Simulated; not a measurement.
# Cs2Br5ClAu2, PBE: a self-consistent calculation at fixed positions

Program: an electronic-structure code (development build), plane waves with its own PAW datasets. The cell is a crystal's, with a point defect. It was generated, and needn't be a real material.

## Input

Lengths are in Å, energies in eV and positions fractional. Keys for the starting density, mixing and convergence are left out.

```yaml
crystal:
  lattice:
    - [-3.71715, 3.641657, 5.18544]
    - [3.754155, -3.595335, 5.17876]
    - [3.682109, 3.560294, -5.152224]
  atoms:
    - { symbol: Cs, position: [0.755658, 0.245995, 0.496217] }
    - { symbol: Cs, position: [0.247038, 0.73898, 0.491029] }
    - { symbol: Br, position: [0.283203, 0.276269, 0.541282] }
    - { symbol: Br, position: [0.257238, 0.737849, 0.997457] }
    - { symbol: Cl, position: [0.744506, 0.741789, 0.493742] }
    - { symbol: Br, position: [0.744055, 0.260084, 0.010992] }
    - { symbol: Au, position: [0.491285, 0.491651, 0.00026] }
    - { symbol: Br, position: [0.202161, 0.197383, 0.997468] }
    - { symbol: Br, position: [0.79227, 0.808914, 0.997701] }
    - { symbol: Au, position: [0.007713, 0.999712, 0.99984] }
kpoints:
  mp_grid: { grid: [3, 3, 4], shift: [0.0, 0.0, 0.5] }
magnetization:
  spin_polarized: false
scf:
  occupations: { method: fermi_dirac }
  lower_state_search: "off"
hamiltonian:
  pseudopotentials: { kind: paw }
  xc: pbe
basis:
  ecutwfc: 420
```

## Result

- Free energy: -52640.3793 eV per cell, -5264.0379 eV per atom (its zero depends on the PAW datasets)
- Energy extrapolated to zero smearing: -52640.3717 eV per cell
- Valence electrons: 98
- k-points at the start of the run: 18
- Spin: not polarised

Electrons near each atom are the smooth valence density's integral over a sphere (radii in Å: Cs 1.40, Br 1.40, Cl 1.28, Au 1.40). The spheres may overlap, only waves up to 11 Å⁻¹ are summed, and the values aren't ionic charges.

| Atom | Electrons |
|---|---|
| Cs 1 | 6.70 |
| Cs 2 | 6.70 |
| Br 3 | 6.21 |
| Br 4 | 6.17 |
| Cl 5 | 6.22 |
| Br 6 | 6.15 |
| Au 7 | 17.91 |
| Br 8 | 6.81 |
| Br 9 | 6.65 |
| Au 10 | 18.69 |

Long-wave Fourier components of the smooth valence density, as its integral over the cell times exp(-iG·r), in electrons:

| h k l | d, Å | Re | Im |
|---|---|---|---|
| 0 1 0 | 6.062 | 1.57 | -0.55 |
| 1 0 -1 | 6.021 | 1.72 | -2.06 |
| 1 0 0 | 5.939 | 1.64 | -1.18 |
| 0 1 -1 | 5.889 | 3.15 | -1.36 |
| 1 -1 0 | 5.198 | 30.6 | 0.08 |
| 1 1 -1 | 5.182 | 32.4 | 1.11 |
| 0 0 1 | 5.148 | 30.0 | 0.51 |
| 1 -1 -1 | 3.718 | 27.4 | -2.01 |
| 1 1 0 | 3.673 | 28.6 | 2.21 |
| 2 0 -1 | 3.673 | 29.1 | -1.04 |
| 0 2 -1 | 3.667 | 29.8 | 1.95 |
| 1 1 -2 | 3.631 | 28.1 | 0.52 |
| 1 -1 1 | 3.601 | 26.8 | 0.93 |
| 1 -2 0 | 3.161 | 3.15 | -0.56 |

This state isn't known to be the ground state.
